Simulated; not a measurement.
# O8Sr4Pr2, PBE: a self-consistent calculation at fixed positions

Program: an electronic-structure code (development build), plane waves with its own PAW datasets. The cell matches entry 1521025 of the Crystallography Open Database, at 1.005 times its volume per atom.

## Input

Lengths are in Å, energies in eV and positions fractional. Keys for the starting density, mixing and convergence are left out.

```yaml
crystal:
  lattice:
    - [6.133932, 0.0, 0.0]
    - [0.0, 10.297806, 0.0]
    - [0.0, 0.0, 3.595557]
  atoms:
    - { symbol: O, position: [0.355, 0.3089, 0.0] }
    - { symbol: O, position: [0.645, 0.6911, 0.0] }
    - { symbol: O, position: [0.855, 0.1911, 0.0] }
    - { symbol: O, position: [0.145, 0.8089, 0.0] }
    - { symbol: Sr, position: [0.0643, 0.32083, 0.5] }
    - { symbol: Sr, position: [0.9357, 0.67917, 0.5] }
    - { symbol: Sr, position: [0.5643, 0.17917, 0.5] }
    - { symbol: Sr, position: [0.4357, 0.82083, 0.5] }
    - { symbol: Pr, position: [0.0, 0.0, 0.0] }
    - { symbol: Pr, position: [0.5, 0.5, 0.0] }
    - { symbol: O, position: [0.2291, 0.0469, 0.5] }
    - { symbol: O, position: [0.7709, 0.9531, 0.5] }
    - { symbol: O, position: [0.7291, 0.4531, 0.5] }
    - { symbol: O, position: [0.2709, 0.5469, 0.5] }
kpoints:
  mp_grid: { grid: [3, 2, 5], shift: [0.5, 0.5, 0.0] }
magnetization:
  spin_polarized: false
scf:
  occupations: { method: fermi_dirac }
  lower_state_search: "off"
hamiltonian:
  pseudopotentials: { kind: paw }
  xc: pbe
basis:
  ecutwfc: 420
```

## Result

- Free energy: -32607.4106 eV per cell, -2329.1008 eV per atom (its zero depends on the PAW datasets)
- Energy extrapolated to zero smearing: -32607.1333 eV per cell
- Valence electrons: 114
- k-points at the start of the run: 6
- Spin: not polarised

Electrons near each atom are the smooth valence density's integral over a sphere (radii in Å: O 0.95, Sr 1.40, Pr 1.40). The spheres may overlap, only waves up to 11 Å⁻¹ are summed, and the values aren't ionic charges.

| Atom | Electrons |
|---|---|
| O 1 | 5.67 |
| O 2 | 5.67 |
| O 3 | 5.67 |
| O 4 | 5.67 |
| Sr 5 | 8.13 |
| Sr 6 | 8.13 |
| Sr 7 | 8.13 |
| Sr 8 | 8.13 |
| Pr 9 | 10.69 |
| Pr 10 | 10.69 |
| O 11 | 5.63 |
| O 12 | 5.63 |
| O 13 | 5.63 |
| O 14 | 5.63 |

Long-wave Fourier components of the smooth valence density, as its integral over the cell times exp(-iG·r), in electrons:

| h k l | d, Å | Re | Im |
|---|---|---|---|
| 1 1 0 | 5.270 | 15.2 | 0.00 |
| 1 -1 0 | 5.270 | 15.2 | 0.00 |
| 0 2 0 | 5.149 | 2.30 | 0.00 |
| 1 2 0 | 3.944 | 7.12 | 0.00 |
| 1 -2 0 | 3.944 | -7.12 | 0.00 |
| 0 0 1 | 3.596 | -8.81 | 0.00 |
| 2 0 0 | 3.067 | 2.10 | 0.00 |
| 1 3 0 | 2.995 | 19.4 | 0.00 |
| 1 -3 0 | 2.995 | 19.4 | 0.00 |
| 1 1 1 | 2.970 | 20.2 | 0.00 |
| 1 1 -1 | 2.970 | 20.2 | 0.00 |
| 1 -1 1 | 2.970 | 20.2 | 0.00 |
| 1 -1 -1 | 2.970 | 20.2 | 0.00 |
| 0 2 1 | 2.948 | -6.05 | 0.00 |

This state isn't known to be the ground state.
